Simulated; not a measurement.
# PdCoO2, PBE: a self-consistent calculation at fixed positions

Program: an electronic-structure code (development build), plane waves with its own PAW datasets. The cell is strained, with displaced atoms. It was generated, and needn't be a real material.

## Input

Lengths are in Å, energies in eV and positions fractional. Keys for the starting density, mixing and convergence are left out.

```yaml
crystal:
  lattice:
    - [1.374612, 2.389068, -0.033901]
    - [-1.402184, 2.404986, -0.01173]
    - [-0.037255, -1.653208, 5.781881]
  atoms:
    - { symbol: Pd, position: [0.018078, 0.982424, 0.981812], spin: 1, spin_axis: [1.0, 0.0, 0.0] }
    - { symbol: Co, position: [0.507082, 0.46226, 0.507125], spin: 3, spin_axis: [1.0, 0.0, 0.0] }
    - { symbol: O, position: [0.214539, 0.017595, 0.341353] }
    - { symbol: O, position: [0.930441, 0.877253, 0.694492] }
kpoints:
  mp_grid: { grid: [7, 7, 3], shift: [0.0, 0.0, 0.5] }
magnetization:
  noncollinear: true
  spin_orbit: false
  spin_spiral: { q: [0.449, 0.499, 0.359] }
scf:
  occupations: { method: fermi_dirac }
hamiltonian:
  pseudopotentials: { kind: paw }
  xc: pbe
basis:
  ecutwfc: 420
```

## Result

- Free energy: -13230.2653 eV per cell, -3307.5663 eV per atom (its zero depends on the PAW datasets)
- Energy extrapolated to zero smearing: -13230.2454 eV per cell
- Valence electrons: 47
- k-points at the start of the run: 74
- Spin: spinor wavefunctions, with every site's spin moment under 0.01 μB

Electrons near each atom are the smooth valence density's integral over a sphere (radii in Å: Pd 1.40, Co 1.39, O 0.95). The spheres may overlap, only waves up to 11 Å⁻¹ are summed, and the values aren't ionic charges.

| Atom | Electrons |
|---|---|
| Pd 1 | 18.21 |
| Co 2 | 18.35 |
| O 3 | 5.79 |
| O 4 | 6.00 |

Long-wave Fourier components of the smooth valence density, as its integral over the cell times exp(-iG·r), in electrons:

| h k l | d, Å | Re | Im |
|---|---|---|---|
| 0 0 1 | 5.765 | -4.58 | 3.01 |
| 0 0 2 | 2.883 | 18.2 | 2.63 |
| 0 1 0 | 2.393 | 4.85 | 0.61 |
| 1 1 -1 | 2.380 | 4.13 | -3.73 |
| 1 0 0 | 2.360 | 2.32 | -2.56 |
| 0 1 -1 | 2.323 | 19.2 | 2.89 |
| 1 0 -1 | 2.318 | 22.3 | -3.04 |
| 1 1 0 | 2.298 | 21.0 | 1.82 |
| 1 1 -2 | 2.113 | 11.5 | 0.36 |
| 0 1 1 | 2.112 | 12.7 | 2.62 |
| 1 0 1 | 2.071 | 12.4 | 2.47 |
| 1 0 -2 | 1.988 | -8.41 | -1.57 |
| 0 1 -2 | 1.976 | -6.21 | -6.68 |
| 1 1 1 | 1.952 | -7.71 | 0.76 |

This state isn't known to be the ground state.
